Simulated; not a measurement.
# Mo2InO8Cs, r2SCAN: a self-consistent calculation at fixed positions

Program: an electronic-structure code (development build), plane waves with its own PAW datasets. The cell is a known structure type with other elements put in, then strained and with its atoms displaced. It was generated, and needn't be a real material.

## Input

Lengths are in Å, energies in eV and positions fractional. Keys for the starting density, mixing and convergence are left out.

```yaml
crystal:
  lattice:
    - [5.799025, 0.022765, -0.078557]
    - [-2.879797, 4.958829, -0.018245]
    - [-0.102947, -0.087045, 7.661826]
  atoms:
    - { symbol: Mo, position: [0.276314, 0.615576, 0.214231] }
    - { symbol: Mo, position: [0.686067, 0.349216, 0.776893] }
    - { symbol: In, position: [0.996932, 0.996325, 0.008196] }
    - { symbol: O, position: [0.36436, 0.681477, 0.48232] }
    - { symbol: O, position: [0.656103, 0.305943, 0.508836] }
    - { symbol: Cs, position: [0.999045, 0.020873, 0.492565] }
    - { symbol: O, position: [0.095348, 0.276461, 0.19085] }
    - { symbol: O, position: [0.702223, 0.827812, 0.165725] }
    - { symbol: O, position: [0.175263, 0.87583, 0.165234] }
    - { symbol: O, position: [0.337975, 0.151248, 0.839567] }
    - { symbol: O, position: [0.837916, 0.718766, 0.821474] }
    - { symbol: O, position: [0.80937, 0.144522, 0.814221] }
kpoints:
  mp_grid: { grid: [4, 4, 3], shift: [0.0, 0.0, 0.0] }
magnetization:
  spin_polarized: false
scf:
  occupations: { method: fermi_dirac, width: 0.038 }
  lower_state_search: "off"
hamiltonian:
  pseudopotentials: { kind: paw }
  xc: r2scan
basis:
  ecutwfc: 500
```

## Result

- Free energy: -25777.8800 eV per cell, -2148.1567 eV per atom (its zero depends on the PAW datasets)
- Energy extrapolated to zero smearing: -25777.8800 eV per cell
- Valence electrons: 98
- k-points at the start of the run: 26
- Spin: not polarised

Electrons near each atom are the smooth valence density's integral over a sphere (radii in Å: Mo 1.40, In 1.40, O 0.95, Cs 1.40). The spheres may overlap, only waves up to 11 Å⁻¹ are summed, and the values aren't ionic charges.

| Atom | Electrons |
|---|---|
| Mo 1 | 13.18 |
| Mo 2 | 13.77 |
| In 3 | 12.29 |
| O 4 | 5.39 |
| O 5 | 5.45 |
| Cs 6 | 6.73 |
| O 7 | 5.93 |
| O 8 | 5.63 |
| O 9 | 5.76 |
| O 10 | 5.71 |
| O 11 | 5.78 |
| O 12 | 5.87 |

Long-wave Fourier components of the smooth valence density, as its integral over the cell times exp(-iG·r), in electrons:

| h k l | d, Å | Re | Im |
|---|---|---|---|
| 0 0 1 | 7.658 | 13.0 | -1.04 |
| 1 0 0 | 5.024 | 10.6 | 2.51 |
| 1 -1 0 | 4.992 | 7.20 | 0.64 |
| 0 1 0 | 4.969 | 8.83 | -2.26 |
| 1 0 -1 | 4.269 | 38.2 | 5.17 |
| 0 1 -1 | 4.213 | -8.83 | 1.01 |
| 1 -1 -1 | 4.204 | -12.2 | -0.41 |
| 1 -1 1 | 4.160 | 34.6 | -3.76 |
| 1 0 1 | 4.135 | -13.6 | -5.71 |
| 0 1 1 | 4.126 | 31.0 | 2.92 |
| 0 0 2 | 3.829 | -11.1 | -0.93 |
| 1 0 -2 | 3.098 | 13.2 | 2.43 |
| 0 1 -2 | 3.067 | 3.45 | 2.07 |
| 1 -1 -2 | 3.055 | 1.27 | 0.06 |

This state isn't known to be the ground state.
